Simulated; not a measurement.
# BeRb2F6, r2SCAN: a self-consistent calculation at fixed positions

Program: an electronic-structure code (development build), plane waves with its own PAW datasets. The cell is a known structure type with other elements put in, at an estimated volume. It was generated, and needn't be a real material.

## Input

Lengths are in Å, energies in eV and positions fractional. Keys for the starting density, mixing and convergence are left out.

```yaml
crystal:
  lattice:
    - [0.0, 4.253868, 4.253868]
    - [4.253868, 0.0, 4.253868]
    - [4.253868, 4.253868, 0.0]
  atoms:
    - { symbol: Be, position: [0.0, 0.0, 0.0] }
    - { symbol: Rb, position: [0.25, 0.25, 0.25] }
    - { symbol: Rb, position: [0.75, 0.75, 0.75] }
    - { symbol: F, position: [0.798, 0.202, 0.202] }
    - { symbol: F, position: [0.202, 0.798, 0.202] }
    - { symbol: F, position: [0.202, 0.798, 0.798] }
    - { symbol: F, position: [0.798, 0.202, 0.798] }
    - { symbol: F, position: [0.202, 0.202, 0.798] }
    - { symbol: F, position: [0.798, 0.798, 0.202] }
kpoints:
  mp_grid: { grid: [4, 4, 4], shift: [0.0, 0.0, 0.0] }
magnetization:
  spin_polarized: false
scf:
  occupations: { method: fermi_dirac }
  lower_state_search: "off"
hamiltonian:
  pseudopotentials: { kind: paw }
  xc: r2scan
basis:
  ecutwfc: 500
```

## Result

- Free energy: -11511.4489 eV per cell, -1279.0499 eV per atom (its zero depends on the PAW datasets)
- Energy extrapolated to zero smearing: -11511.2454 eV per cell
- Valence electrons: 62
- k-points at the start of the run: 8
- Spin: not polarised

Electrons near each atom are the smooth valence density's integral over a sphere (radii in Å: Be 1.31, Rb 1.40, F 0.96). The spheres may overlap, only waves up to 11 Å⁻¹ are summed, and the values aren't ionic charges.

| Atom | Electrons |
|---|---|
| Be 1 | 4.30 |
| Rb 2 | 7.45 |
| Rb 3 | 7.45 |
| F 4 | 6.62 |
| F 5 | 6.62 |
| F 6 | 6.62 |
| F 7 | 6.62 |
| F 8 | 6.62 |
| F 9 | 6.62 |

Long-wave Fourier components of the smooth valence density, as its integral over the cell times exp(-iG·r), in electrons:

| h k l | d, Å | Re | Im |
|---|---|---|---|
| 0 0 1 | 4.912 | 12.5 | 0.00 |
| 0 1 0 | 4.912 | 12.5 | 0.00 |
| 1 0 0 | 4.912 | 12.5 | 0.00 |
| 1 1 1 | 4.912 | 12.5 | 0.00 |
| 0 1 1 | 4.254 | 3.91 | 0.00 |
| 1 0 1 | 4.254 | 3.91 | 0.00 |
| 1 1 0 | 4.254 | 3.91 | 0.00 |
| 0 1 -1 | 3.008 | 1.77 | 0.00 |
| 1 0 -1 | 3.008 | 1.77 | 0.00 |
| 1 1 2 | 3.008 | 1.77 | 0.00 |
| 1 2 1 | 3.008 | 1.77 | 0.00 |
| 1 -1 0 | 3.008 | 1.77 | 0.00 |
| 2 1 1 | 3.008 | 1.77 | 0.00 |
| 0 1 2 | 2.565 | -1.64 | 0.00 |

This state isn't known to be the ground state.
